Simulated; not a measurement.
# Mg3Sb2, a composed functional: a self-consistent calculation at fixed positions

Program: an electronic-structure code (development build), plane waves with its own PAW datasets. The cell is strained, with displaced atoms. It was generated, and needn't be a real material.

## Input

Lengths are in Å, energies in eV and positions fractional. Keys for the starting density, mixing and convergence are left out.

```yaml
crystal:
  lattice:
    - [4.621216, 0.003812, -0.005127]
    - [-2.307307, 3.987517, 0.004839]
    - [-0.008105, 0.004153, 7.291108]
  atoms:
    - { symbol: Mg, position: [0.357452, 0.689139, 0.64185] }
    - { symbol: Mg, position: [0.658509, 0.314973, 0.363712] }
    - { symbol: Sb, position: [0.318001, 0.63818, 0.224753] }
    - { symbol: Sb, position: [0.662792, 0.320975, 0.772819] }
    - { symbol: Mg, position: [0.993521, 0.996966, 0.004604] }
kpoints:
  mp_grid: { grid: [3, 3, 2], shift: [0, 0, 0] }
magnetization:
  spin_polarized: false
scf:
  occupations: { method: fermi_dirac }
hamiltonian:
  pseudopotentials: { kind: paw }
  xc: { exchange: pbesol, correlation: pbesol, exx: { coeff: 0.349 } }
basis:
  ecutwfc: 420
```

## Result

The hybrid ran on the mesh above. Its free energy and density were then corrected to a 5×5×3 mesh, by adding the change that a PBEsol run showed between the two meshes.

- Free energy: -18640.7971 eV per cell, -3728.1594 eV per atom (its zero depends on the PAW datasets)
- Valence electrons: 60
- k-points at the start of the run: 10
- Spin: not polarised

Electrons near each atom are the smooth valence density's integral over a sphere (radii in Å: Mg 1.40, Sb 1.40). The spheres may overlap, only waves up to 11 Å⁻¹ are summed, and the values aren't ionic charges.

| Atom | Electrons |
|---|---|
| Mg 1 | 8.86 |
| Mg 2 | 8.85 |
| Sb 3 | 13.26 |
| Sb 4 | 13.27 |
| Mg 5 | 8.63 |

Long-wave Fourier components of the smooth valence density, as its integral over the cell times exp(-iG·r), in electrons:

| h k l | d, Å | Re | Im |
|---|---|---|---|
| 0 0 1 | 7.291 | 1.44 | -0.02 |
| 1 0 0 | 4.002 | -11.7 | 0.15 |
| 1 -1 0 | 3.996 | -11.1 | 1.21 |
| 0 1 0 | 3.989 | -10.1 | -1.32 |
| 0 0 2 | 3.646 | -14.9 | -0.66 |
| 1 0 -1 | 3.510 | 19.9 | 1.51 |
| 1 -1 -1 | 3.508 | 3.47 | 1.53 |
| 1 0 1 | 3.506 | 3.41 | -2.23 |
| 0 1 1 | 3.502 | 15.5 | 2.19 |
| 1 -1 1 | 3.501 | 18.6 | -0.76 |
| 0 1 -1 | 3.498 | 3.55 | -1.81 |
| 1 0 -2 | 2.697 | 30.1 | 0.97 |
| 1 -1 -2 | 2.696 | -0.06 | 0.28 |
| 1 0 2 | 2.693 | 0.35 | 0.91 |

This state isn't known to be the ground state.
